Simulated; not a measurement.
# Yb2Cl2Se2, r2SCAN: a self-consistent calculation at fixed positions

Program: an electronic-structure code (development build), plane waves with its own PAW datasets. The cell is a known structure type with other elements put in, then strained and with its atoms displaced. It was generated, and needn't be a real material.

## Input

Lengths are in Å, energies in eV and positions fractional. Keys for the starting density, mixing and convergence are left out.

```yaml
crystal:
  lattice:
    - [4.055846, 0.069682, 0.030666]
    - [0.069682, 4.211833, 0.013153]
    - [0.053693, 0.02303, 7.329819]
  atoms:
    - { symbol: Yb, position: [0.235015, 0.256497, 0.194441] }
    - { symbol: Yb, position: [0.769332, 0.751214, 0.787773] }
    - { symbol: Cl, position: [0.25656, 0.253275, 0.642913] }
    - { symbol: Cl, position: [0.750829, 0.761732, 0.354348] }
    - { symbol: Se, position: [0.738012, 0.238402, 0.002122] }
    - { symbol: Se, position: [0.230406, 0.749156, 0.989191] }
kpoints:
  mp_grid: { grid: [5, 4, 3], shift: [0.5, 0.0, 0.5] }
magnetization:
  spin_polarized: false
scf:
  occupations: { method: gaussian, width: 0.0233 }
  lower_state_search: standard
hamiltonian:
  pseudopotentials: { kind: paw }
  xc: r2scan
basis:
  ecutwfc: 500
```

## Result

- Free energy: -40743.6082 eV per cell, -6790.6014 eV per atom (its zero depends on the PAW datasets)
- Energy extrapolated to zero smearing: -40743.6072 eV per cell
- Valence electrons: 94
- k-points at the start of the run: 31
- Spin: not polarised

Electrons near each atom are the smooth valence density's integral over a sphere (radii in Å: Yb 1.40, Cl 1.28, Se 1.40). The spheres may overlap, only waves up to 11 Å⁻¹ are summed, and the values aren't ionic charges.

| Atom | Electrons |
|---|---|
| Yb 1 | 22.37 |
| Yb 2 | 22.33 |
| Cl 3 | 6.24 |
| Cl 4 | 6.24 |
| Se 5 | 15.55 |
| Se 6 | 15.56 |

Long-wave Fourier components of the smooth valence density, as its integral over the cell times exp(-iG·r), in electrons:

| h k l | d, Å | Re | Im |
|---|---|---|---|
| 0 0 1 | 7.329 | 34.8 | 1.46 |
| 0 1 0 | 4.210 | 0.50 | 0.03 |
| 1 0 0 | 4.054 | 4.53 | 0.01 |
| 0 0 2 | 3.665 | -7.77 | -2.08 |
| 0 1 1 | 3.660 | -28.3 | -1.39 |
| 0 1 -1 | 3.641 | 29.1 | -2.36 |
| 1 0 1 | 3.570 | -24.5 | -1.31 |
| 1 0 -1 | 3.525 | 28.0 | -2.27 |
| 1 1 0 | 2.970 | -17.9 | 4.74 |
| 1 -1 0 | 2.872 | 17.1 | -0.79 |
| 0 1 2 | 2.772 | -24.2 | -1.39 |
| 1 1 1 | 2.767 | 12.6 | 2.98 |
| 0 1 -2 | 2.756 | 26.1 | -2.86 |
| 1 1 -1 | 2.739 | 17.9 | 2.61 |

This state isn't known to be the ground state.
